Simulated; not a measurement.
# O2Pa2Br6, PBE: a self-consistent calculation at fixed positions

Program: an electronic-structure code (development build), plane waves with its own PAW datasets. The cell matches entry 2106490 of the Crystallography Open Database, at 0.987 times its volume per atom.

## Input

Lengths are in Å, energies in eV and positions fractional. Keys for the starting density, mixing and convergence are left out.

```yaml
crystal:
  lattice:
    - [0.0, 3.853748, 0.0]
    - [8.417816, -1.926874, 0.0]
    - [3.730599, 0.0, -8.510661]
  atoms:
    - { symbol: O, position: [0.731, 0.462, 0.579] }
    - { symbol: O, position: [0.269, 0.538, 0.421] }
    - { symbol: Pa, position: [0.196, 0.392, 0.6849] }
    - { symbol: Pa, position: [0.804, 0.608, 0.3151] }
    - { symbol: Br, position: [0.33, 0.66, 0.7505] }
    - { symbol: Br, position: [0.67, 0.34, 0.2495] }
    - { symbol: Br, position: [0.6169, 0.2338, 0.9341] }
    - { symbol: Br, position: [0.3831, 0.7662, 0.0659] }
    - { symbol: Br, position: [0.0479, 0.0958, 0.6497] }
    - { symbol: Br, position: [0.9521, 0.9042, 0.3503] }
kpoints:
  mp_grid: { grid: [5, 3, 2], shift: [0.5, 0.0, 0.5] }
magnetization:
  spin_polarized: false
scf:
  occupations: { method: gaussian, width: 0.1557 }
  lower_state_search: "off"
hamiltonian:
  pseudopotentials: { kind: paw }
  xc: pbe
basis:
  ecutwfc: 420
```

## Result

- Free energy: -45144.7663 eV per cell, -4514.4766 eV per atom (its zero depends on the PAW datasets)
- Energy extrapolated to zero smearing: -45144.7663 eV per cell
- Valence electrons: 80
- k-points at the start of the run: 15
- Spin: not polarised

Electrons near each atom are the smooth valence density's integral over a sphere (radii in Å: O 0.95, Pa 1.40, Br 1.40). The spheres may overlap, only waves up to 11 Å⁻¹ are summed, and the values aren't ionic charges.

| Atom | Electrons |
|---|---|
| O 1 | 5.84 |
| O 2 | 5.84 |
| Pa 3 | 9.95 |
| Pa 4 | 9.95 |
| Br 5 | 6.15 |
| Br 6 | 6.15 |
| Br 7 | 6.11 |
| Br 8 | 6.11 |
| Br 9 | 6.11 |
| Br 10 | 6.11 |

Long-wave Fourier components of the smooth valence density, as its integral over the cell times exp(-iG·r), in electrons:

| h k l | d, Å | Re | Im |
|---|---|---|---|
| 0 0 1 | 8.511 | -15.0 | 0.00 |
| 0 1 0 | 7.710 | -23.1 | 0.00 |
| 0 1 1 | 7.373 | 25.2 | 0.00 |
| 0 1 -1 | 4.830 | -0.61 | 0.00 |
| 0 1 2 | 4.585 | -1.38 | 0.00 |
| 0 0 2 | 4.255 | -10.3 | 0.00 |
| 0 2 1 | 4.202 | -18.8 | 0.00 |
| 0 2 0 | 3.855 | 3.34 | 0.00 |
| 1 0 0 | 3.739 | 0.98 | 0.00 |
| 1 -1 0 | 3.739 | 0.98 | 0.00 |
| 0 2 2 | 3.687 | 7.27 | 0.00 |
| 1 0 1 | 3.553 | 2.31 | 0.00 |
| 1 -1 -1 | 3.553 | 2.31 | 0.00 |
| 1 0 -1 | 3.307 | -19.5 | 0.00 |

This state isn't known to be the ground state.
